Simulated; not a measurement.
# Eu, r2SCAN: a self-consistent calculation at fixed positions

Program: an electronic-structure code (development build), plane waves with its own PAW datasets. The system is an isolated atom, molecule or cluster in a periodic box.

## Input

Lengths are in Å, energies in eV and positions fractional. Keys for the starting density, mixing and convergence are left out.

```yaml
crystal:
  lattice:
    - [10.264797, 0.0, 0.0]
    - [0.0, 10.411413, 0.0]
    - [0.0, 0.0, 10.268794]
  atoms:
    - { symbol: Eu, position: [0.5, 0.5, 0.5], spin: 7.0 }
kpoints:
  mp_grid: { grid: [1, 1, 1], shift: [0.0, 0.0, 0.0] }
magnetization:
  spin_polarized: true
scf:
  occupations: { method: methfessel_paxton, width: 0.124 }
hamiltonian:
  pseudopotentials: { kind: paw }
  xc: r2scan
basis:
  ecutwfc: 500
```

## Result

- Free energy: -8778.0824 eV per cell, -8778.0824 eV per atom (its zero depends on the PAW datasets)
- Energy extrapolated to zero smearing: -8778.0824 eV per cell
- Valence electrons: 17
- k-points at the start of the run: 1
- Spin: collinear
- Total spin moment of the cell: about 7.0 μB

Electrons near each atom are the smooth valence density's integral over a sphere (radii in Å: Eu 1.40). The spheres may overlap, only waves up to 11 Å⁻¹ are summed, and the values aren't ionic charges. The spin moments are the program's own, from other spheres that don't overlap.

| Atom | Electrons | Spin moment, μB |
|---|---|---|
| Eu 1 | 14.67 | 7.01 |

Long-wave Fourier components of the smooth valence density, as its integral over the cell times exp(-iG·r), in electrons:

| h k l | d, Å | Re | Im |
|---|---|---|---|
| 0 1 0 | 10.411 | -15.8 | 0.00 |
| 0 0 1 | 10.269 | -15.8 | 0.00 |
| 1 0 0 | 10.265 | -15.8 | 0.00 |
| 0 1 1 | 7.311 | 14.9 | 0.00 |
| 0 1 -1 | 7.311 | 14.9 | 0.00 |
| 1 1 0 | 7.310 | 14.9 | 0.00 |
| 1 -1 0 | 7.310 | 14.9 | 0.00 |
| 1 0 1 | 7.260 | 14.8 | 0.00 |
| 1 0 -1 | 7.260 | 14.8 | 0.00 |
| 1 1 1 | 5.955 | -14.0 | 0.00 |
| 1 1 -1 | 5.955 | -14.0 | 0.00 |
| 1 -1 1 | 5.955 | -14.0 | 0.00 |
| 1 -1 -1 | 5.955 | -14.0 | 0.00 |
| 0 2 0 | 5.206 | 13.4 | 0.00 |

This state isn't known to be the ground state.
